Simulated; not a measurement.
# Ba4Bi2Ag2S2, HSE06: a self-consistent calculation at fixed positions

Program: an electronic-structure code (development build), plane waves with its own PAW datasets. The cell is a known structure type with other elements put in, at an estimated volume. It was generated, and needn't be a real material.

## Input

Lengths are in Å, energies in eV and positions fractional. Keys for the starting density, mixing and convergence are left out.

```yaml
crystal:
  lattice:
    - [4.208985, 0.0, 0.0]
    - [2.104492, -7.266884, 0.0]
    - [0.0, 0.0, -9.352828]
  atoms:
    - { symbol: Ba, position: [0.34378, 0.31244, 0.43785] }
    - { symbol: Ba, position: [0.65622, 0.68756, 0.93785] }
    - { symbol: Ba, position: [0.65622, 0.68756, 0.56215] }
    - { symbol: Ba, position: [0.34378, 0.31244, 0.06215] }
    - { symbol: Bi, position: [0.29152, 0.41696, 0.75] }
    - { symbol: Bi, position: [0.70848, 0.58304, 0.25] }
    - { symbol: Ag, position: [0.0, 0.0, 0.5] }
    - { symbol: Ag, position: [0.0, 0.0, 0.0] }
    - { symbol: S, position: [0.91903, 0.16194, 0.75] }
    - { symbol: S, position: [0.08097, 0.83806, 0.25] }
kpoints:
  mp_grid: { grid: [3, 2, 1], shift: [0, 0, 0] }
magnetization:
  spin_polarized: false
scf:
  occupations: { method: gaussian, width: 0.0107 }
hamiltonian:
  pseudopotentials: { kind: paw }
  xc: hse06
basis:
  ecutwfc: 420
```

## Result

The hybrid ran on the mesh above. Its free energy and density were then corrected to a 5×3×2 mesh, by adding the change that a PBE run showed between the two meshes.

- Free energy: -65609.2159 eV per cell, -6560.9216 eV per atom (its zero depends on the PAW datasets)
- Valence electrons: 120
- k-points at the start of the run: 4
- Spin: not polarised

Electrons near each atom are the smooth valence density's integral over a sphere (radii in Å: Ba 1.40, Bi 1.40, Ag 1.40, S 1.32). The spheres may overlap, only waves up to 11 Å⁻¹ are summed, and the values aren't ionic charges.

| Atom | Electrons |
|---|---|
| Ba 1 | 7.50 |
| Ba 2 | 7.50 |
| Ba 3 | 7.50 |
| Ba 4 | 7.50 |
| Bi 5 | 13.16 |
| Bi 6 | 13.16 |
| Ag 7 | 18.09 |
| Ag 8 | 18.09 |
| S 9 | 5.19 |
| S 10 | 5.19 |

Long-wave Fourier components of the smooth valence density, as its integral over the cell times exp(-iG·r), in electrons:

| h k l | d, Å | Re | Im |
|---|---|---|---|
| 0 1 0 | 7.267 | 5.32 | 0.00 |
| 0 1 1 | 5.738 | 10.6 | 0.00 |
| 0 1 -1 | 5.738 | -10.6 | 0.00 |
| 0 0 2 | 4.676 | 17.4 | 0.00 |
| 1 0 0 | 4.043 | 19.7 | 0.00 |
| 1 1 0 | 4.043 | 19.7 | 0.00 |
| 0 1 2 | 3.933 | 37.7 | 0.00 |
| 0 1 -2 | 3.933 | 37.7 | 0.00 |
| 1 0 1 | 3.711 | 9.62 | 0.00 |
| 1 0 -1 | 3.711 | -9.62 | 0.00 |
| 1 1 1 | 3.711 | -9.62 | 0.00 |
| 1 1 -1 | 3.711 | 9.62 | 0.00 |
| 0 2 0 | 3.633 | 22.3 | 0.00 |
| 0 2 1 | 3.387 | -5.22 | 0.00 |

This state isn't known to be the ground state.
